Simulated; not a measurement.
# K4Ge2As4, PBE: a self-consistent calculation at fixed positions

Program: an electronic-structure code (development build), plane waves with its own PAW datasets. The cell is disordered. It was generated, and needn't be a real material.

## Input

Lengths are in Å, energies in eV and positions fractional. Keys for the starting density, mixing and convergence are left out.

```yaml
crystal:
  lattice:
    - [6.299787, -0.196186, -0.371687]
    - [0.932265, 7.782966, 0.183171]
    - [-0.399955, 2.41487, 7.129691]
  atoms:
    - { symbol: K, position: [0.256377, 0.692758, 0.550536] }
    - { symbol: K, position: [0.047551, 0.792437, 0.971666] }
    - { symbol: K, position: [0.585235, 0.429104, 0.14197] }
    - { symbol: K, position: [0.605322, 0.221528, 0.752182] }
    - { symbol: Ge, position: [0.762114, 0.723811, 0.323829] }
    - { symbol: Ge, position: [0.71418, 0.914579, 0.560853] }
    - { symbol: As, position: [0.204547, 0.279456, 0.398928] }
    - { symbol: As, position: [0.099913, 0.361692, 0.976204] }
    - { symbol: As, position: [0.942286, 0.064278, 0.217346] }
    - { symbol: As, position: [0.397539, 0.99427, 0.170999] }
kpoints:
  mp_grid: { grid: [3, 3, 3], shift: [0.5, 0.5, 0.0] }
magnetization:
  spin_polarized: false
scf:
  occupations: { method: fermi_dirac }
  lower_state_search: "off"
hamiltonian:
  pseudopotentials: { kind: paw }
  xc: pbe
basis:
  ecutwfc: 420
```

## Result

- Free energy: -34164.6824 eV per cell, -3416.4682 eV per atom (its zero depends on the PAW datasets)
- Energy extrapolated to zero smearing: -34164.5663 eV per cell
- Valence electrons: 124
- k-points at the start of the run: 14
- Spin: not polarised

Electrons near each atom are the smooth valence density's integral over a sphere (radii in Å: K 1.40, Ge 1.40, As 1.40). The spheres may overlap, only waves up to 11 Å⁻¹ are summed, and the values aren't ionic charges.

| Atom | Electrons |
|---|---|
| K 1 | 7.84 |
| K 2 | 7.85 |
| K 3 | 7.85 |
| K 4 | 7.83 |
| Ge 5 | 12.64 |
| Ge 6 | 12.57 |
| As 7 | 13.64 |
| As 8 | 13.74 |
| As 9 | 13.73 |
| As 10 | 13.70 |

Long-wave Fourier components of the smooth valence density, as its integral over the cell times exp(-iG·r), in electrons:

| h k l | d, Å | Re | Im |
|---|---|---|---|
| 0 1 0 | 7.324 | 17.7 | -6.00 |
| 0 0 1 | 7.018 | -0.62 | -33.2 |
| 0 1 1 | 6.273 | -7.57 | -25.5 |
| 1 0 0 | 6.212 | 9.21 | -0.50 |
| 1 1 0 | 5.087 | -22.3 | 8.40 |
| 1 0 -1 | 5.063 | 11.1 | -4.85 |
| 1 -1 -1 | 4.470 | -10.7 | 9.46 |
| 1 -1 0 | 4.451 | 15.9 | 13.6 |
| 0 1 -1 | 4.365 | -5.22 | -1.54 |
| 1 1 1 | 4.360 | -9.17 | -0.16 |
| 1 0 1 | 4.327 | 8.29 | -13.9 |
| 1 1 -1 | 3.914 | 28.0 | -18.2 |
| 0 2 1 | 3.840 | 8.39 | -2.42 |
| 0 1 2 | 3.706 | -9.57 | -12.7 |

This state isn't known to be the ground state.
